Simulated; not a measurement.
# Ni2, PBE: a self-consistent calculation at fixed positions

Program: an electronic-structure code (development build), plane waves with its own PAW datasets. The cell is a crystal's, with a point defect. It was generated, and needn't be a real material.

## Input

Lengths are in Å, energies in eV and positions fractional. Keys for the starting density, mixing and convergence are left out.

```yaml
crystal:
  lattice:
    - [1.972531, 3.463165, 0.009204]
    - [-1.968937, 3.46109, -0.003167]
    - [0.011995, 0.003379, 3.792644]
  atoms:
    - { symbol: Ni, position: [0.38553, 0.333567, 0.490146] }
    - { symbol: Ni, position: [0.700233, 0.568593, 0.45503] }
kpoints:
  mp_grid: { grid: [5, 5, 5], shift: [0.0, 0.0, 0.5] }
magnetization:
  spin_polarized: false
scf:
  occupations: { method: fermi_dirac }
  lower_state_search: "off"
hamiltonian:
  pseudopotentials: { kind: paw }
  xc: pbe
basis:
  ecutwfc: 420
```

## Result

- Free energy: -11674.7635 eV per cell, -5837.3818 eV per atom (its zero depends on the PAW datasets)
- Energy extrapolated to zero smearing: -11674.6412 eV per cell
- Valence electrons: 36
- k-points at the start of the run: 63
- Spin: not polarised

Electrons near each atom are the smooth valence density's integral over a sphere (radii in Å: Ni 1.38). The spheres may overlap, only waves up to 11 Å⁻¹ are summed, and the values aren't ionic charges.

| Atom | Electrons |
|---|---|
| Ni 1 | 17.64 |
| Ni 2 | 17.64 |

Long-wave Fourier components of the smooth valence density, as its integral over the cell times exp(-iG·r), in electrons:

| h k l | d, Å | Re | Im |
|---|---|---|---|
| 0 0 1 | 3.793 | -29.1 | -5.07 |
| 1 1 0 | 3.462 | -4.40 | -0.17 |
| 1 0 0 | 3.427 | -15.2 | 4.20 |
| 0 1 0 | 3.424 | -20.2 | -6.42 |
| 1 1 1 | 2.559 | 1.11 | 0.24 |
| 1 1 -1 | 2.555 | 6.44 | -0.87 |
| 1 0 1 | 2.551 | 15.8 | -1.54 |
| 0 1 -1 | 2.547 | 16.4 | 2.22 |
| 0 1 1 | 2.536 | 17.8 | 9.27 |
| 1 0 -1 | 2.535 | 10.3 | -4.85 |
| 2 1 0 | 1.993 | 18.6 | -4.37 |
| 1 2 0 | 1.991 | 15.3 | 5.52 |
| 1 -1 0 | 1.971 | 16.9 | -11.0 |
| 0 0 2 | 1.896 | 18.5 | 6.64 |

This state isn't known to be the ground state.
